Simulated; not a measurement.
# Ce3Ni3Mg3, PBE: a self-consistent calculation at fixed positions

Program: an electronic-structure code (development build), plane waves with its own PAW datasets. The cell is a known structure type with other elements put in, then strained and with its atoms displaced. It was generated, and needn't be a real material.

## Input

Lengths are in Å, energies in eV and positions fractional. Keys for the starting density, mixing and convergence are left out.

```yaml
crystal:
  lattice:
    - [3.719923, 6.444432, -0.002919]
    - [-3.808695, 6.495685, -0.010124]
    - [0.003854, -0.004027, 4.04545]
  atoms:
    - { symbol: Ce, position: [0.572309, 0.445832, 0.571545] }
    - { symbol: Ce, position: [0.4606, 0.00832, 0.489526] }
    - { symbol: Ce, position: [0.048412, 0.572138, 0.469898] }
    - { symbol: Ni, position: [0.032902, 0.999399, 0.509519] }
    - { symbol: Mg, position: [0.24015, 0.740345, 0.022834] }
    - { symbol: Mg, position: [0.780957, 0.002681, 0.006293] }
    - { symbol: Mg, position: [0.999442, 0.222724, 0.06026] }
    - { symbol: Ni, position: [0.331157, 0.282198, 0.050698] }
    - { symbol: Ni, position: [0.645515, 0.680235, 0.98881] }
kpoints:
  mp_grid: { grid: [3, 3, 5], shift: [0.0, 0.5, 0.5] }
magnetization:
  spin_polarized: false
scf:
  occupations: { method: fermi_dirac }
  lower_state_search: "off"
hamiltonian:
  pseudopotentials: { kind: paw }
  xc: pbe
basis:
  ecutwfc: 420
```

## Result

- Free energy: -43018.2779 eV per cell, -4779.8087 eV per atom (its zero depends on the PAW datasets)
- Energy extrapolated to zero smearing: -43017.9447 eV per cell
- Valence electrons: 120
- k-points at the start of the run: 23
- Spin: not polarised

Electrons near each atom are the smooth valence density's integral over a sphere (radii in Å: Ce 1.40, Ni 1.38, Mg 1.40). The spheres may overlap, only waves up to 11 Å⁻¹ are summed, and the values aren't ionic charges.

| Atom | Electrons |
|---|---|
| Ce 1 | 9.37 |
| Ce 2 | 9.43 |
| Ce 3 | 9.36 |
| Ni 4 | 17.49 |
| Mg 5 | 9.13 |
| Mg 6 | 9.06 |
| Mg 7 | 9.09 |
| Ni 8 | 17.64 |
| Ni 9 | 17.45 |

Long-wave Fourier components of the smooth valence density, as its integral over the cell times exp(-iG·r), in electrons:

| h k l | d, Å | Re | Im |
|---|---|---|---|
| 0 1 0 | 6.546 | 8.39 | -0.72 |
| 1 1 0 | 6.470 | 1.75 | -2.73 |
| 1 0 0 | 6.469 | 0.67 | -6.00 |
| 0 0 1 | 4.045 | 18.3 | -6.05 |
| 1 2 0 | 3.765 | 24.4 | 10.2 |
| 1 -1 0 | 3.764 | 30.6 | 3.75 |
| 2 1 0 | 3.720 | 35.4 | 1.04 |
| 0 1 -1 | 3.445 | -5.18 | 0.64 |
| 0 1 1 | 3.437 | -16.9 | -1.56 |
| 1 1 -1 | 3.433 | -19.2 | -7.42 |
| 1 0 1 | 3.431 | -23.0 | -0.13 |
| 1 0 -1 | 3.429 | -9.24 | 6.50 |
| 1 1 1 | 3.427 | -13.9 | 4.06 |
| 0 2 0 | 3.273 | -2.38 | -10.3 |

This state isn't known to be the ground state.
